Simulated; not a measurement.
# CdIn2Te4, HSE06: a self-consistent calculation at fixed positions

Program: an electronic-structure code (development build), plane waves with its own PAW datasets. The cell is strained, with displaced atoms. It was generated, and needn't be a real material.

## Input

Lengths are in Å, energies in eV and positions fractional. Keys for the starting density, mixing and convergence are left out.

```yaml
crystal:
  lattice:
    - [-0.038733, 6.29322, -0.043868]
    - [6.256301, -0.038733, 0.066428]
    - [3.042404, 3.17108, -6.354553]
  atoms:
    - { symbol: Cd, position: [0.04619, 0.99365, 0.005907] }
    - { symbol: In, position: [0.525257, 0.521616, 0.977968] }
    - { symbol: In, position: [0.767027, 0.246595, 0.484245] }
    - { symbol: Te, position: [0.364565, 0.367478, 0.756037] }
    - { symbol: Te, position: [0.614293, 0.133385, 0.241193] }
    - { symbol: Te, position: [0.899166, 0.823581, 0.732223] }
    - { symbol: Te, position: [0.154686, 0.647352, 0.239436] }
kpoints:
  mp_grid: { grid: [2, 2, 2], shift: [0, 0, 0] }
magnetization:
  spin_polarized: false
scf:
  occupations: { method: fermi_dirac }
hamiltonian:
  pseudopotentials: { kind: paw }
  xc: hse06
basis:
  ecutwfc: 420
```

## Result

The hybrid ran on the mesh above. Its free energy and density were then corrected to a 3×3×3 mesh, by adding the change that a PBE run showed between the two meshes.

- Free energy: -47401.2174 eV per cell, -6771.6025 eV per atom (its zero depends on the PAW datasets)
- Valence electrons: 110
- k-points at the start of the run: 8
- Spin: not polarised

Electrons near each atom are the smooth valence density's integral over a sphere (radii in Å: Cd 1.40, In 1.40, Te 1.40). The spheres may overlap, only waves up to 11 Å⁻¹ are summed, and the values aren't ionic charges.

| Atom | Electrons |
|---|---|
| Cd 1 | 18.87 |
| In 2 | 11.64 |
| In 3 | 11.36 |
| Te 4 | 14.23 |
| Te 5 | 14.17 |
| Te 6 | 14.20 |
| Te 7 | 14.22 |

Long-wave Fourier components of the smooth valence density, as its integral over the cell times exp(-iG·r), in electrons:

| h k l | d, Å | Re | Im |
|---|---|---|---|
| 0 0 1 | 6.364 | 18.6 | -0.26 |
| 1 0 1 | 5.672 | 4.11 | -13.1 |
| 0 1 0 | 5.661 | 4.94 | -5.68 |
| 1 0 0 | 5.610 | 6.72 | 2.90 |
| 0 1 1 | 5.568 | 3.15 | 5.03 |
| 1 -1 0 | 4.463 | 14.2 | -10.6 |
| 1 1 1 | 4.409 | 15.5 | -12.9 |
| 1 -1 1 | 3.697 | 33.7 | 38.6 |
| 1 1 0 | 3.633 | 31.8 | 35.9 |
| 1 1 2 | 3.616 | 35.3 | -46.4 |
| 1 -1 -1 | 3.613 | 25.5 | -49.3 |
| 0 1 -1 | 3.546 | 7.41 | 13.8 |
| 1 0 2 | 3.540 | 6.89 | 3.28 |
| 1 0 -1 | 3.496 | 3.28 | -14.1 |

This state isn't known to be the ground state.
